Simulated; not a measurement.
# Na6Al2Ag4, r2SCAN: a self-consistent calculation at fixed positions

Program: an electronic-structure code (development build), plane waves with its own PAW datasets. The cell is a known structure type with other elements put in, at an estimated volume. It was generated, and needn't be a real material.

## Input

Lengths are in Å, energies in eV and positions fractional. Keys for the starting density, mixing and convergence are left out.

```yaml
crystal:
  lattice:
    - [0.0, 0.0, 6.214308]
    - [6.926034, 0.0, 0.0]
    - [3.463017, 6.746057, -3.107154]
  atoms:
    - { symbol: Na, position: [0.25, 0.5, 0.0] }
    - { symbol: Na, position: [0.75, 0.5, 0.0] }
    - { symbol: Al, position: [0.25, 0.0, 0.0] }
    - { symbol: Al, position: [0.75, 0.0, 0.0] }
    - { symbol: Ag, position: [0.10055, 0.09575, 0.2011] }
    - { symbol: Ag, position: [0.89945, 0.90425, 0.7989] }
    - { symbol: Ag, position: [0.39945, 0.29685, 0.7989] }
    - { symbol: Ag, position: [0.60055, 0.70315, 0.2011] }
    - { symbol: Na, position: [0.30794, 0.00409, 0.61588] }
    - { symbol: Na, position: [0.69206, 0.99591, 0.38412] }
    - { symbol: Na, position: [0.19206, 0.61997, 0.38412] }
    - { symbol: Na, position: [0.80794, 0.38003, 0.61588] }
kpoints:
  mp_grid: { grid: [3, 3, 3], shift: [0.0, 0.0, 0.0] }
magnetization:
  spin_polarized: false
scf:
  occupations: { method: fermi_dirac }
  lower_state_search: "off"
hamiltonian:
  pseudopotentials: { kind: paw }
  xc: r2scan
basis:
  ecutwfc: 500
```

## Result

- Free energy: -40426.9728 eV per cell, -3368.9144 eV per atom (its zero depends on the PAW datasets)
- Energy extrapolated to zero smearing: -40426.9051 eV per cell
- Valence electrons: 136
- k-points at the start of the run: 8
- Spin: not polarised

Electrons near each atom are the smooth valence density's integral over a sphere (radii in Å: Na 1.40, Al 1.40, Ag 1.40). The spheres may overlap, only waves up to 11 Å⁻¹ are summed, and the values aren't ionic charges.

| Atom | Electrons |
|---|---|
| Na 1 | 8.33 |
| Na 2 | 8.33 |
| Al 3 | 2.26 |
| Al 4 | 2.26 |
| Ag 5 | 18.19 |
| Ag 6 | 18.19 |
| Ag 7 | 18.19 |
| Ag 8 | 18.19 |
| Na 9 | 8.27 |
| Na 10 | 8.27 |
| Na 11 | 8.27 |
| Na 12 | 8.27 |

Long-wave Fourier components of the smooth valence density, as its integral over the cell times exp(-iG·r), in electrons:

| h k l | d, Å | Re | Im |
|---|---|---|---|
| 0 0 1 | 6.746 | 17.2 | 0.00 |
| 0 1 0 | 6.162 | 10.6 | 0.00 |
| 0 1 1 | 6.162 | 10.6 | 0.00 |
| 1 1 1 | 3.815 | -34.8 | 0.00 |
| 1 1 -1 | 3.815 | 34.8 | 0.00 |
| 1 -1 0 | 3.815 | 34.8 | 0.00 |
| 1 -1 -2 | 3.815 | -34.8 | 0.00 |
| 0 1 2 | 3.772 | -28.2 | 0.00 |
| 0 1 -1 | 3.772 | -28.2 | 0.00 |
| 0 2 1 | 3.463 | -47.6 | 0.00 |
| 0 0 2 | 3.373 | -26.1 | 0.00 |
| 2 0 -1 | 3.107 | 63.8 | 0.00 |
| 0 2 0 | 3.081 | 16.4 | 0.00 |
| 0 2 2 | 3.081 | 16.4 | 0.00 |

This state isn't known to be the ground state.
